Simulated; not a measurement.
# NaBr6AgCs2, PBE: a self-consistent calculation at fixed positions

Program: an electronic-structure code (development build), plane waves with its own PAW datasets. The cell is a known structure type with other elements put in, at an estimated volume. It was generated, and needn't be a real material.

## Input

Lengths are in Å, energies in eV and positions fractional. Keys for the starting density, mixing and convergence are left out.

```yaml
crystal:
  lattice:
    - [0.0, 5.690924, 5.690924]
    - [5.690924, 0.0, 5.690924]
    - [5.690924, 5.690924, 0.0]
  atoms:
    - { symbol: Na, position: [0.5, 0.5, 0.5] }
    - { symbol: Br, position: [0.7554, 0.2446, 0.2446] }
    - { symbol: Br, position: [0.2446, 0.7554, 0.2446] }
    - { symbol: Br, position: [0.2446, 0.7554, 0.7554] }
    - { symbol: Br, position: [0.7554, 0.2446, 0.7554] }
    - { symbol: Br, position: [0.2446, 0.2446, 0.7554] }
    - { symbol: Br, position: [0.7554, 0.7554, 0.2446] }
    - { symbol: Ag, position: [0.0, 0.0, 0.0] }
    - { symbol: Cs, position: [0.25, 0.25, 0.25] }
    - { symbol: Cs, position: [0.75, 0.75, 0.75] }
kpoints:
  mp_grid: { grid: [3, 3, 3], shift: [0.0, 0.0, 0.0] }
magnetization:
  spin_polarized: false
scf:
  occupations: { method: fermi_dirac, width: 0.0838 }
  lower_state_search: "off"
hamiltonian:
  pseudopotentials: { kind: paw }
  xc: pbe
basis:
  ecutwfc: 420
```

## Result

- Free energy: -37128.3380 eV per cell, -3712.8338 eV per atom (its zero depends on the PAW datasets)
- Energy extrapolated to zero smearing: -37128.2483 eV per cell
- Valence electrons: 88
- k-points at the start of the run: 4
- Spin: not polarised

Electrons near each atom are the smooth valence density's integral over a sphere (radii in Å: Na 1.40, Br 1.40, Ag 1.40, Cs 1.40). The spheres may overlap, only waves up to 11 Å⁻¹ are summed, and the values aren't ionic charges.

| Atom | Electrons |
|---|---|
| Na 1 | 8.26 |
| Br 2 | 6.00 |
| Br 3 | 6.00 |
| Br 4 | 6.00 |
| Br 5 | 6.00 |
| Br 6 | 6.00 |
| Br 7 | 6.00 |
| Ag 8 | 17.79 |
| Cs 9 | 6.67 |
| Cs 10 | 6.67 |

Long-wave Fourier components of the smooth valence density, as its integral over the cell times exp(-iG·r), in electrons:

| h k l | d, Å | Re | Im |
|---|---|---|---|
| 0 0 1 | 6.571 | 10.2 | 0.00 |
| 0 1 0 | 6.571 | 10.2 | 0.00 |
| 1 0 0 | 6.571 | 10.2 | 0.00 |
| 1 1 1 | 6.571 | 10.2 | 0.00 |
| 0 1 1 | 5.691 | 23.0 | 0.00 |
| 1 0 1 | 5.691 | 23.0 | 0.00 |
| 1 1 0 | 5.691 | 23.0 | 0.00 |
| 0 1 -1 | 4.024 | 22.8 | 0.00 |
| 1 0 -1 | 4.024 | 22.8 | 0.00 |
| 1 1 2 | 4.024 | 22.8 | 0.00 |
| 1 2 1 | 4.024 | 22.8 | 0.00 |
| 1 -1 0 | 4.024 | 22.8 | 0.00 |
| 2 1 1 | 4.024 | 22.8 | 0.00 |
| 0 1 2 | 3.432 | 6.47 | 0.00 |

This state isn't known to be the ground state.
